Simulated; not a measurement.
# Sm6Sb2O6, PBE: a self-consistent calculation at fixed positions

Program: an electronic-structure code (development build), plane waves with its own PAW datasets. The cell is strained, with displaced atoms. It was generated, and needn't be a real material.

## Input

Lengths are in Å, energies in eV and positions fractional. Keys for the starting density, mixing and convergence are left out.

```yaml
crystal:
  lattice:
    - [0.036444, 3.956243, 0.069519]
    - [6.670356, -1.916621, 0.042948]
    - [-1.121183, 1.784096, -10.634791]
  atoms:
    - { symbol: Sm, position: [0.134216, 0.78878, 0.55112] }
    - { symbol: Sm, position: [0.879555, 0.205563, 0.444155] }
    - { symbol: Sm, position: [0.344753, 0.892797, 0.20538] }
    - { symbol: Sm, position: [0.653494, 0.109103, 0.79065] }
    - { symbol: Sm, position: [0.874617, 0.647725, 0.90052] }
    - { symbol: Sm, position: [0.125818, 0.357461, 0.099988] }
    - { symbol: Sb, position: [0.384567, 0.446355, 0.678652] }
    - { symbol: Sb, position: [0.622296, 0.559472, 0.324246] }
    - { symbol: O, position: [0.321529, 0.036311, 0.407334] }
    - { symbol: O, position: [0.695147, 0.964429, 0.585684] }
    - { symbol: O, position: [0.343566, 0.687806, 0.013195] }
    - { symbol: O, position: [0.678006, 0.313993, 0.983135] }
    - { symbol: O, position: [0.929455, 0.067657, 0.197224] }
    - { symbol: O, position: [0.075748, 0.934962, 0.802627] }
kpoints:
  mp_grid: { grid: [5, 3, 2], shift: [0.0, 0.5, 0.5] }
magnetization:
  spin_polarized: false
scf:
  occupations: { method: fermi_dirac }
  lower_state_search: "off"
hamiltonian:
  pseudopotentials: { kind: paw }
  xc: pbe
basis:
  ecutwfc: 420
```

## Result

- Free energy: -65836.8806 eV per cell, -4702.6343 eV per atom (its zero depends on the PAW datasets)
- Energy extrapolated to zero smearing: -65834.6562 eV per cell
- Valence electrons: 162
- k-points at the start of the run: 15
- Spin: not polarised

Electrons near each atom are the smooth valence density's integral over a sphere (radii in Å: Sm 1.40, Sb 1.40, O 0.95). The spheres may overlap, only waves up to 11 Å⁻¹ are summed, and the values aren't ionic charges.

| Atom | Electrons |
|---|---|
| Sm 1 | 13.71 |
| Sm 2 | 13.73 |
| Sm 3 | 13.79 |
| Sm 4 | 13.78 |
| Sm 5 | 13.76 |
| Sm 6 | 13.75 |
| Sb 7 | 13.18 |
| Sb 8 | 13.18 |
| O 9 | 5.69 |
| O 10 | 5.68 |
| O 11 | 5.65 |
| O 12 | 5.65 |
| O 13 | 5.64 |
| O 14 | 5.64 |

Long-wave Fourier components of the smooth valence density, as its integral over the cell times exp(-iG·r), in electrons:

| h k l | d, Å | Re | Im |
|---|---|---|---|
| 0 0 1 | 10.651 | -3.17 | -0.33 |
| 0 1 0 | 6.642 | 3.81 | 0.64 |
| 0 1 -1 | 5.958 | -12.6 | 0.41 |
| 0 1 1 | 5.361 | -14.7 | -0.61 |
| 0 0 2 | 5.325 | -2.43 | 0.76 |
| 0 1 -2 | 4.415 | -8.21 | 0.75 |
| 0 1 2 | 3.936 | -9.83 | 1.15 |
| 1 0 0 | 3.789 | 2.10 | 0.02 |
| 1 -1 1 | 3.717 | 3.67 | -0.30 |
| 1 -1 0 | 3.717 | -9.81 | 0.82 |
| 1 0 1 | 3.703 | -5.80 | -0.44 |
| 0 0 3 | 3.550 | -9.11 | -1.14 |
| 1 0 -1 | 3.451 | 11.6 | 0.76 |
| 1 -1 2 | 3.333 | 12.0 | 1.49 |

This state isn't known to be the ground state.
